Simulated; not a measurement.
# Mg2Ti2Cl6, a composed functional: a self-consistent calculation at fixed positions

Program: an electronic-structure code (development build), plane waves with its own PAW datasets. The cell is a known structure type with other elements put in, at an estimated volume. It was generated, and needn't be a real material.

## Input

Lengths are in Å, energies in eV and positions fractional. Keys for the starting density, mixing and convergence are left out.

```yaml
crystal:
  lattice:
    - [6.43859332, 0.0, 0.0]
    - [-3.21929716, 5.57598834, 0.0]
    - [-3.21929716, 1.85866311, 5.90143493]
  atoms:
    - { symbol: Mg, position: [0.3557, 0.6443, 0.0671] }
    - { symbol: Mg, position: [0.6443, 0.3557, 0.9329] }
    - { symbol: Ti, position: [0.1451, 0.8549, 0.4353] }
    - { symbol: Ti, position: [0.8549, 0.1451, 0.5647] }
    - { symbol: Cl, position: [0.56226, 0.77511, 0.73905] }
    - { symbol: Cl, position: [0.22489, 0.0481, 0.73905] }
    - { symbol: Cl, position: [0.9519, 0.43774, 0.73905] }
    - { symbol: Cl, position: [0.43774, 0.22489, 0.26095] }
    - { symbol: Cl, position: [0.77511, 0.9519, 0.26095] }
    - { symbol: Cl, position: [0.0481, 0.56226, 0.26095] }
kpoints:
  mp_grid: { grid: [4, 4, 3], shift: [0.5, 0.5, 0.0] }
magnetization:
  spin_polarized: false
scf:
  occupations: { method: fermi_dirac, width: 0.0115 }
  lower_state_search: "off"
hamiltonian:
  pseudopotentials: { kind: paw }
  xc: { exchange: { rpbe: 0.78, slater: 0.22 }, correlation: lyp }
basis:
  ecutwfc: 420
```

## Result

- Free energy: -15255.7401 eV per cell, -1525.5740 eV per atom (its zero depends on the PAW datasets)
- Energy extrapolated to zero smearing: -15255.7380 eV per cell
- Valence electrons: 86
- k-points at the start of the run: 24
- Spin: not polarised

Electrons near each atom are the smooth valence density's integral over a sphere (radii in Å: Mg 1.40, Ti 1.40, Cl 1.28). The spheres may overlap, only waves up to 11 Å⁻¹ are summed, and the values aren't ionic charges.

| Atom | Electrons |
|---|---|
| Mg 1 | 8.82 |
| Mg 2 | 8.82 |
| Ti 3 | 11.01 |
| Ti 4 | 11.01 |
| Cl 5 | 6.32 |
| Cl 6 | 6.32 |
| Cl 7 | 6.32 |
| Cl 8 | 6.32 |
| Cl 9 | 6.32 |
| Cl 10 | 6.32 |

Long-wave Fourier components of the smooth valence density, as its integral over the cell times exp(-iG·r), in electrons:

| h k l | d, Å | Re | Im |
|---|---|---|---|
| 0 0 1 | 5.901 | -5.31 | 0.00 |
| 0 1 0 | 5.318 | 3.80 | 0.00 |
| 1 0 0 | 5.318 | 3.80 | 0.00 |
| 1 -1 -1 | 5.318 | 3.80 | 0.00 |
| 1 -1 0 | 4.718 | -12.1 | 0.00 |
| 0 1 1 | 4.718 | -12.1 | 0.00 |
| 1 0 -1 | 4.718 | -12.1 | 0.00 |
| 0 1 -1 | 3.467 | -25.0 | 0.00 |
| 1 0 1 | 3.467 | -25.0 | 0.00 |
| 1 -1 -2 | 3.467 | -25.0 | 0.00 |
| 2 -1 -1 | 3.219 | 19.0 | 0.00 |
| 1 1 0 | 3.219 | 19.0 | 0.00 |
| 1 -2 -1 | 3.219 | 19.0 | 0.00 |
| 1 -1 1 | 2.989 | -0.77 | 0.00 |

This state isn't known to be the ground state.
